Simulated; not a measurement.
# Gd3Pd3In3, a composed functional: a self-consistent calculation at fixed positions

Program: an electronic-structure code (development build), plane waves with its own PAW datasets. The cell is a known structure type with other elements put in, then strained and with its atoms displaced. It was generated, and needn't be a real material.

## Input

Lengths are in Å, energies in eV and positions fractional. Keys for the starting density, mixing and convergence are left out.

```yaml
crystal:
  lattice:
    - [7.501867, -0.054316, -0.080584]
    - [-3.797972, 6.658248, 0.041973]
    - [-0.038816, 0.000935, 3.654698]
  atoms:
    - { symbol: Gd, position: [0.57907, 0.000111, 0.496437] }
    - { symbol: Gd, position: [0.407739, 0.398307, 0.484437] }
    - { symbol: Gd, position: [0.004009, 0.573939, 0.518576] }
    - { symbol: Pd, position: [0.327597, 0.66532, 0.009815] }
    - { symbol: Pd, position: [0.668204, 0.332188, 0.99551] }
    - { symbol: In, position: [0.235753, 0.992318, 0.9945] }
    - { symbol: In, position: [0.755349, 0.752388, 0.986387] }
    - { symbol: In, position: [0.995067, 0.253476, 0.989366] }
    - { symbol: Pd, position: [0.98713, 0.998217, 0.477777] }
kpoints:
  mp_grid: { grid: [3, 3, 5], shift: [0.5, 0.5, 0.0] }
magnetization:
  spin_polarized: false
scf:
  occupations: { method: fermi_dirac }
  lower_state_search: standard
hamiltonian:
  pseudopotentials: { kind: paw }
  xc: { exchange: r2scan, correlation: pbesol }
basis:
  ecutwfc: 500
```

## Result

- Free energy: -65899.5722 eV per cell, -7322.1747 eV per atom (its zero depends on the PAW datasets)
- Energy extrapolated to zero smearing: -65899.3813 eV per cell
- Valence electrons: 147
- k-points at the start of the run: 23
- Spin: not polarised

Electrons near each atom are the smooth valence density's integral over a sphere (radii in Å: Gd 1.40, Pd 1.40, In 1.40). The spheres may overlap, only waves up to 11 Å⁻¹ are summed, and the values aren't ionic charges.

| Atom | Electrons |
|---|---|
| Gd 1 | 15.96 |
| Gd 2 | 15.95 |
| Gd 3 | 16.00 |
| Pd 4 | 17.50 |
| Pd 5 | 17.51 |
| In 6 | 11.71 |
| In 7 | 11.70 |
| In 8 | 11.74 |
| Pd 9 | 17.69 |

Long-wave Fourier components of the smooth valence density, as its integral over the cell times exp(-iG·r), in electrons:

| h k l | d, Å | Re | Im |
|---|---|---|---|
| 0 1 0 | 6.631 | 0.31 | -1.74 |
| 1 -1 0 | 6.569 | -1.80 | 0.69 |
| 1 0 0 | 6.489 | 2.12 | -0.02 |
| 1 -2 0 | 3.832 | 19.0 | 5.76 |
| 1 1 0 | 3.784 | 15.4 | 7.80 |
| 2 -1 0 | 3.750 | 15.9 | -2.23 |
| 0 0 1 | 3.654 | 3.53 | -0.70 |
| 0 2 0 | 3.315 | 13.3 | 3.25 |
| 2 -2 0 | 3.284 | 17.4 | -2.33 |
| 2 0 0 | 3.244 | 12.7 | 1.58 |
| 1 -1 -1 | 3.219 | -9.86 | 1.82 |
| 1 0 -1 | 3.209 | -5.36 | -1.33 |
| 0 1 1 | 3.201 | -9.42 | 0.00 |
| 0 1 -1 | 3.200 | -8.59 | 3.56 |

This state isn't known to be the ground state.
